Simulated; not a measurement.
# CsIn3, r2SCAN: a self-consistent calculation at fixed positions

Program: an electronic-structure code (development build), plane waves with its own PAW datasets. The cell is a known structure type with other elements put in, then strained and with its atoms displaced. It was generated, and needn't be a real material.

## Input

Lengths are in Å, energies in eV and positions fractional. Keys for the starting density, mixing and convergence are left out.

```yaml
crystal:
  lattice:
    - [5.065268, -0.141175, -0.085306]
    - [-0.141175, 4.991389, -0.031126]
    - [-0.085306, -0.031126, 4.902452]
  atoms:
    - { symbol: Cs, position: [0.015635, 0.017504, 0.986255] }
    - { symbol: In, position: [0.016645, 0.497163, 0.448267] }
    - { symbol: In, position: [0.487641, 0.936052, 0.468323] }
    - { symbol: In, position: [0.496242, 0.52792, 0.053849] }
kpoints:
  mp_grid: { grid: [4, 4, 4], shift: [0.0, 0.5, 0.5] }
magnetization:
  spin_polarized: false
scf:
  occupations: { method: fermi_dirac }
  lower_state_search: "off"
hamiltonian:
  pseudopotentials: { kind: paw }
  xc: r2scan
basis:
  ecutwfc: 500
```

## Result

- Free energy: -22520.2951 eV per cell, -5630.0738 eV per atom (its zero depends on the PAW datasets)
- Energy extrapolated to zero smearing: -22520.2591 eV per cell
- Valence electrons: 48
- k-points at the start of the run: 32
- Spin: not polarised

Electrons near each atom are the smooth valence density's integral over a sphere (radii in Å: Cs 1.40, In 1.40). The spheres may overlap, only waves up to 11 Å⁻¹ are summed, and the values aren't ionic charges.

| Atom | Electrons |
|---|---|
| Cs 1 | 6.78 |
| In 2 | 11.39 |
| In 3 | 11.40 |
| In 4 | 11.41 |

Long-wave Fourier components of the smooth valence density, as its integral over the cell times exp(-iG·r), in electrons:

| h k l | d, Å | Re | Im |
|---|---|---|---|
| 1 0 0 | 5.057 | -4.65 | -2.71 |
| 0 1 0 | 4.985 | -5.32 | 5.03 |
| 0 0 1 | 4.900 | -4.47 | -8.26 |
| 1 -1 0 | 3.655 | -4.29 | 5.64 |
| 1 0 -1 | 3.582 | -3.42 | -1.23 |
| 0 1 -1 | 3.519 | -4.83 | -6.44 |
| 0 1 1 | 3.470 | -2.53 | 2.16 |
| 1 0 1 | 3.459 | -4.30 | 3.03 |
| 1 1 0 | 3.454 | -3.78 | -5.23 |
| 1 -1 -1 | 2.951 | 22.3 | -3.33 |
| 1 -1 1 | 2.909 | 24.5 | -0.14 |
| 1 1 -1 | 2.869 | 23.2 | -0.36 |
| 1 1 1 | 2.780 | 21.0 | 2.50 |
| 2 0 0 | 2.529 | 20.7 | -0.40 |

This state isn't known to be the ground state.
